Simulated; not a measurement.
# Eu2Co4, a composed functional: a self-consistent calculation at fixed positions

Program: an electronic-structure code (development build), plane waves with its own PAW datasets. The cell is a known structure type with other elements put in, then strained and with its atoms displaced. It was generated, and needn't be a real material.

## Input

Lengths are in Å, energies in eV and positions fractional. Keys for the starting density, mixing and convergence are left out.

```yaml
crystal:
  lattice:
    - [-0.000263, 3.752714, 3.757409]
    - [3.773331, -0.006218, 3.763365]
    - [3.764135, 3.749473, 0.002978]
  atoms:
    - { symbol: Eu, position: [0.024394, 0.971598, 0.983374] }
    - { symbol: Eu, position: [0.245561, 0.23754, 0.21964] }
    - { symbol: Co, position: [0.622699, 0.650106, 0.615592] }
    - { symbol: Co, position: [0.10946, 0.614426, 0.62371] }
    - { symbol: Co, position: [0.648941, 0.631783, 0.110576] }
    - { symbol: Co, position: [0.653162, 0.123505, 0.618921] }
kpoints:
  mp_grid: { grid: [4, 4, 4], shift: [0.0, 0.0, 0.0] }
magnetization:
  spin_polarized: false
scf:
  occupations: { method: fermi_dirac }
hamiltonian:
  pseudopotentials: { kind: paw }
  xc: { exchange: r2scan, correlation: pbe }
basis:
  ecutwfc: 500
```

## Result

- Free energy: -38064.7054 eV per cell, -6344.1176 eV per atom (its zero depends on the PAW datasets)
- Energy extrapolated to zero smearing: -38064.5259 eV per cell
- Valence electrons: 102
- k-points at the start of the run: 36
- Spin: not polarised

Electrons near each atom are the smooth valence density's integral over a sphere (radii in Å: Eu 1.40, Co 1.39). The spheres may overlap, only waves up to 11 Å⁻¹ are summed, and the values aren't ionic charges.

| Atom | Electrons |
|---|---|
| Eu 1 | 14.83 |
| Eu 2 | 14.80 |
| Co 3 | 16.52 |
| Co 4 | 16.54 |
| Co 5 | 16.55 |
| Co 6 | 16.54 |

Long-wave Fourier components of the smooth valence density, as its integral over the cell times exp(-iG·r), in electrons:

| h k l | d, Å | Re | Im |
|---|---|---|---|
| 0 1 0 | 4.351 | -5.79 | 11.8 |
| 1 0 0 | 4.341 | -3.55 | 10.3 |
| 1 1 1 | 4.341 | -11.5 | -7.13 |
| 0 0 1 | 4.337 | -6.09 | 9.61 |
| 0 1 1 | 3.769 | -1.72 | 0.23 |
| 1 1 0 | 3.759 | -4.57 | -0.90 |
| 1 0 1 | 3.754 | -1.28 | -2.97 |
| 1 2 1 | 2.665 | 15.9 | 11.0 |
| 1 -1 0 | 2.663 | 16.4 | -0.61 |
| 1 0 -1 | 2.658 | 16.6 | -4.81 |
| 0 1 -1 | 2.657 | 16.6 | -0.26 |
| 1 1 2 | 2.656 | 15.4 | 7.40 |
| 2 1 1 | 2.655 | 15.9 | -6.32 |
| 0 2 1 | 2.275 | 19.1 | 24.0 |

This state isn't known to be the ground state.
